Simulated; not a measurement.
# Hg3Sr3O6, RPBE: a self-consistent calculation at fixed positions

Program: an electronic-structure code (development build), plane waves with its own PAW datasets. The cell is strained, with displaced atoms. It was generated, and needn't be a real material.

## Input

Lengths are in Å, energies in eV and positions fractional. Keys for the starting density, mixing and convergence are left out.

```yaml
crystal:
  lattice:
    - [3.833828, 0.003137, -0.023357]
    - [-1.914197, 3.366161, 0.010812]
    - [-0.115716, -0.004958, 19.195882]
  atoms:
    - { symbol: Hg, position: [0.396769, 0.993823, 0.681311] }
    - { symbol: Hg, position: [0.007738, 0.448794, 0.319313] }
    - { symbol: Hg, position: [0.522353, 0.611827, 0.002744] }
    - { symbol: Sr, position: [0.362434, 0.007911, 0.161491] }
    - { symbol: Sr, position: [0.070411, 0.388804, 0.843058] }
    - { symbol: Sr, position: [0.65446, 0.667357, 0.506652] }
    - { symbol: O, position: [0.679435, 0.621626, 0.095295] }
    - { symbol: O, position: [0.39718, 0.036889, 0.773752] }
    - { symbol: O, position: [0.032744, 0.399823, 0.437007] }
    - { symbol: O, position: [0.634588, 0.687295, 0.894936] }
    - { symbol: O, position: [0.978925, 0.411572, 0.231508] }
    - { symbol: O, position: [0.385131, 0.966016, 0.579821] }
kpoints:
  mp_grid: { grid: [5, 5, 1], shift: [0.0, 0.0, 0.5] }
magnetization:
  spin_polarized: false
scf:
  occupations: { method: fermi_dirac }
  lower_state_search: "off"
hamiltonian:
  pseudopotentials: { kind: paw }
  xc: rpbe
basis:
  ecutwfc: 420
```

## Result

- Free energy: -55553.7598 eV per cell, -4629.4800 eV per atom (its zero depends on the PAW datasets)
- Energy extrapolated to zero smearing: -55553.7454 eV per cell
- Valence electrons: 126
- k-points at the start of the run: 13
- Spin: not polarised

Electrons near each atom are the smooth valence density's integral over a sphere (radii in Å: Hg 1.40, Sr 1.40, O 0.95). The spheres may overlap, only waves up to 11 Å⁻¹ are summed, and the values aren't ionic charges.

| Atom | Electrons |
|---|---|
| Hg 1 | 19.22 |
| Hg 2 | 19.24 |
| Hg 3 | 18.90 |
| Sr 4 | 8.10 |
| Sr 5 | 8.23 |
| Sr 6 | 8.08 |
| O 7 | 5.72 |
| O 8 | 5.80 |
| O 9 | 5.53 |
| O 10 | 5.64 |
| O 11 | 5.94 |
| O 12 | 5.66 |

Long-wave Fourier components of the smooth valence density, as the integral over the cell of the density times exp(-iG·r), in electrons:

| h k l | d, Å | Re | Im |
|---|---|---|---|
| 0 0 1 | 19.195 | 4.34 | 0.85 |
| 0 0 2 | 9.597 | -4.50 | -1.20 |
| 0 0 3 | 6.398 | 17.2 | 0.80 |
| 0 0 4 | 4.799 | 6.77 | -2.90 |
| 0 0 5 | 3.839 | -9.56 | -3.84 |
| 0 1 0 | 3.368 | -15.1 | 8.29 |
| 1 0 0 | 3.334 | -15.5 | -7.29 |
| 1 -1 0 | 3.329 | -18.3 | 4.73 |
| 0 1 -1 | 3.317 | -6.43 | -18.2 |
| 0 1 1 | 3.317 | -17.6 | 40.6 |
| 1 0 -1 | 3.291 | -26.0 | 35.4 |
| 1 -1 -1 | 3.286 | 15.9 | 3.57 |
| 1 0 1 | 3.279 | -6.07 | -20.0 |
| 1 -1 1 | 3.275 | 36.1 | 9.58 |

This state isn't known to be the ground state.
